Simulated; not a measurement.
# PtNiF6, PBE: a self-consistent calculation at fixed positions

Program: an electronic-structure code (development build), plane waves with its own PAW datasets. The cell is a known structure type with other elements put in, then strained and with its atoms displaced. It was generated, and needn't be a real material.

## Input

Lengths are in Å, energies in eV and positions fractional. Keys for the starting density, mixing and convergence are left out.

```yaml
crystal:
  lattice:
    - [4.872745, -0.008288, -0.031107]
    - [-2.44355, 4.31601, 0.135705]
    - [-0.023854, -2.746842, 4.227121]
  atoms:
    - { symbol: Pt, position: [0.004624, 0.006389, 0.033023] }
    - { symbol: Ni, position: [0.535599, 0.022053, 0.487464] }
    - { symbol: F, position: [0.195812, 0.879707, 0.75889] }
    - { symbol: F, position: [0.859341, 0.129191, 0.777364] }
    - { symbol: F, position: [0.623672, 0.456067, 0.74353] }
    - { symbol: F, position: [0.786815, 0.158194, 0.240125] }
    - { symbol: F, position: [0.129047, 0.904196, 0.263373] }
    - { symbol: F, position: [0.356172, 0.468541, 0.247748] }
kpoints:
  mp_grid: { grid: [5, 5, 4], shift: [0.0, 0.0, 0.5] }
magnetization:
  spin_polarized: false
scf:
  occupations: { method: fermi_dirac }
  lower_state_search: "off"
hamiltonian:
  pseudopotentials: { kind: paw }
  xc: pbe
basis:
  ecutwfc: 420
```

## Result

- Free energy: -23202.2072 eV per cell, -2900.2759 eV per atom (its zero depends on the PAW datasets)
- Energy extrapolated to zero smearing: -23202.0943 eV per cell
- Valence electrons: 78
- k-points at the start of the run: 50
- Spin: not polarised

Electrons near each atom are the smooth valence density's integral over a sphere (radii in Å: Pt 1.40, Ni 1.38, F 0.96). The spheres may overlap, only waves up to 11 Å⁻¹ are summed, and the values aren't ionic charges.

| Atom | Electrons |
|---|---|
| Pt 1 | 19.60 |
| Ni 2 | 18.47 |
| F 3 | 6.91 |
| F 4 | 6.82 |
| F 5 | 6.76 |
| F 6 | 6.99 |
| F 7 | 7.00 |
| F 8 | 6.83 |

Long-wave Fourier components of the smooth valence density, as its integral over the cell times exp(-iG·r), in electrons:

| h k l | d, Å | Re | Im |
|---|---|---|---|
| 0 0 1 | 4.302 | -0.94 | -3.90 |
| 1 -1 0 | 4.081 | -0.69 | -1.10 |
| 1 0 0 | 4.045 | 1.76 | 2.95 |
| 0 1 -1 | 4.016 | 0.10 | 3.92 |
| 0 1 0 | 3.681 | 31.6 | -7.15 |
| 1 0 -1 | 3.514 | 32.2 | -0.92 |
| 1 -1 1 | 3.484 | 32.2 | -2.22 |
| 1 -1 -1 | 2.619 | 14.9 | 2.71 |
| 1 0 1 | 2.588 | 16.5 | -3.41 |
| 0 1 -2 | 2.514 | 16.4 | 0.87 |
| 1 -2 1 | 2.477 | 6.53 | 2.30 |
| 1 1 -1 | 2.470 | 11.3 | -5.58 |
| 2 -1 0 | 2.436 | 5.69 | -7.31 |
| 0 1 1 | 2.272 | -4.03 | -1.77 |

This state isn't known to be the ground state.
